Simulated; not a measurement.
# F6ZrBa2K, PBE: a self-consistent calculation at fixed positions

Program: an electronic-structure code (development build), plane waves with its own PAW datasets. The cell is a known structure type with other elements put in, at an estimated volume. It was generated, and needn't be a real material.

## Input

Lengths are in Å, energies in eV and positions fractional. Keys for the starting density, mixing and convergence are left out.

```yaml
crystal:
  lattice:
    - [0.0, 4.419261, 4.419261]
    - [4.419261, 0.0, 4.419261]
    - [4.419261, 4.419261, 0.0]
  atoms:
    - { symbol: F, position: [0.7807, 0.2193, 0.2193] }
    - { symbol: F, position: [0.2193, 0.7807, 0.2193] }
    - { symbol: F, position: [0.2193, 0.7807, 0.7807] }
    - { symbol: F, position: [0.7807, 0.2193, 0.7807] }
    - { symbol: F, position: [0.2193, 0.2193, 0.7807] }
    - { symbol: F, position: [0.7807, 0.7807, 0.2193] }
    - { symbol: Zr, position: [0.0, 0.0, 0.0] }
    - { symbol: Ba, position: [0.25, 0.25, 0.25] }
    - { symbol: Ba, position: [0.75, 0.75, 0.75] }
    - { symbol: K, position: [0.5, 0.5, 0.5] }
kpoints:
  mp_grid: { grid: [4, 4, 4], shift: [0.0, 0.0, 0.0] }
magnetization:
  spin_polarized: false
scf:
  occupations: { method: fermi_dirac }
  lower_state_search: "off"
hamiltonian:
  pseudopotentials: { kind: paw }
  xc: pbe
basis:
  ecutwfc: 420
```

## Result

- Free energy: -22479.5656 eV per cell, -2247.9566 eV per atom (its zero depends on the PAW datasets)
- Energy extrapolated to zero smearing: -22479.4026 eV per cell
- Valence electrons: 83
- k-points at the start of the run: 8
- Spin: not polarised

Electrons near each atom are the smooth valence density's integral over a sphere (radii in Å: F 0.96, Zr 1.40, Ba 1.40, K 1.40). The spheres may overlap, only waves up to 11 Å⁻¹ are summed, and the values aren't ionic charges.

| Atom | Electrons |
|---|---|
| F 1 | 6.77 |
| F 2 | 6.77 |
| F 3 | 6.77 |
| F 4 | 6.77 |
| F 5 | 6.77 |
| F 6 | 6.77 |
| Zr 7 | 11.36 |
| Ba 8 | 7.43 |
| Ba 9 | 7.43 |
| K 10 | 7.99 |

Long-wave Fourier components of the smooth valence density, as its integral over the cell times exp(-iG·r), in electrons:

| h k l | d, Å | Re | Im |
|---|---|---|---|
| 0 0 1 | 5.103 | 9.31 | 0.00 |
| 0 1 0 | 5.103 | 9.31 | 0.00 |
| 1 0 0 | 5.103 | 9.31 | 0.00 |
| 1 1 1 | 5.103 | 9.31 | 0.00 |
| 0 1 1 | 4.419 | 16.7 | 0.00 |
| 1 0 1 | 4.419 | 16.7 | 0.00 |
| 1 1 0 | 4.419 | 16.7 | 0.00 |
| 0 1 -1 | 3.125 | 9.22 | 0.00 |
| 1 0 -1 | 3.125 | 9.22 | 0.00 |
| 1 1 2 | 3.125 | 9.22 | 0.00 |
| 1 -1 0 | 3.125 | 9.22 | 0.00 |
| 1 2 1 | 3.125 | 9.22 | 0.00 |
| 2 1 1 | 3.125 | 9.22 | 0.00 |
| 0 1 2 | 2.665 | -1.01 | 0.00 |

This state isn't known to be the ground state.
